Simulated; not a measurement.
# Pt2Pd4, PBE: a self-consistent calculation at fixed positions

Program: an electronic-structure code (development build), plane waves with its own PAW datasets. The cell is a known structure type with other elements put in, at an estimated volume. It was generated, and needn't be a real material.

## Input

Lengths are in Å, energies in eV and positions fractional. Keys for the starting density, mixing and convergence are left out.

```yaml
crystal:
  lattice:
    - [0.0, 3.562793, 3.562793]
    - [3.562793, 0.0, 3.562793]
    - [3.562793, 3.562793, 0.0]
  atoms:
    - { symbol: Pt, position: [0.0, 0.0, 0.0] }
    - { symbol: Pt, position: [0.25, 0.25, 0.25] }
    - { symbol: Pd, position: [0.625, 0.625, 0.625] }
    - { symbol: Pd, position: [0.125, 0.625, 0.625] }
    - { symbol: Pd, position: [0.625, 0.625, 0.125] }
    - { symbol: Pd, position: [0.625, 0.125, 0.625] }
kpoints:
  mp_grid: { grid: [5, 5, 5], shift: [0.0, 0.0, 0.0] }
magnetization:
  spin_polarized: false
scf:
  occupations: { method: fermi_dirac }
  lower_state_search: "off"
hamiltonian:
  pseudopotentials: { kind: paw }
  xc: pbe
basis:
  ecutwfc: 420
```

## Result

- Free energy: -52935.5523 eV per cell, -8822.5921 eV per atom (its zero depends on the PAW datasets)
- Energy extrapolated to zero smearing: -52935.4083 eV per cell
- Valence electrons: 108
- k-points at the start of the run: 10
- Spin: not polarised

Electrons near each atom are the smooth valence density's integral over a sphere (radii in Å: Pt 1.40, Pd 1.40). The spheres may overlap, only waves up to 11 Å⁻¹ are summed, and the values aren't ionic charges.

| Atom | Electrons |
|---|---|
| Pt 1 | 16.76 |
| Pt 2 | 16.76 |
| Pd 3 | 17.61 |
| Pd 4 | 17.61 |
| Pd 5 | 17.61 |
| Pd 6 | 17.61 |

Long-wave Fourier components of the smooth valence density, as its integral over the cell times exp(-iG·r), in electrons:

| h k l | d, Å | Re | Im |
|---|---|---|---|
| 0 1 0 | 4.114 | -6.31 | 6.31 |
| 1 0 0 | 4.114 | -6.31 | 6.31 |
| 0 0 1 | 4.114 | -6.31 | 6.31 |
| 1 1 1 | 4.114 | -6.31 | -6.31 |
| 1 2 1 | 2.519 | 17.9 | 0.00 |
| 2 1 1 | 2.519 | 17.9 | 0.00 |
| 0 1 -1 | 2.519 | 17.9 | 0.00 |
| 1 0 -1 | 2.519 | 17.9 | 0.00 |
| 1 1 2 | 2.519 | 17.9 | 0.00 |
| 1 -1 0 | 2.519 | 17.9 | 0.00 |
| 0 2 1 | 2.148 | 18.8 | 18.8 |
| 1 2 0 | 2.148 | 18.8 | 18.8 |
| 1 -1 1 | 2.148 | 18.8 | -18.8 |
| 1 -1 -1 | 2.148 | 18.8 | 18.8 |

This state isn't known to be the ground state.
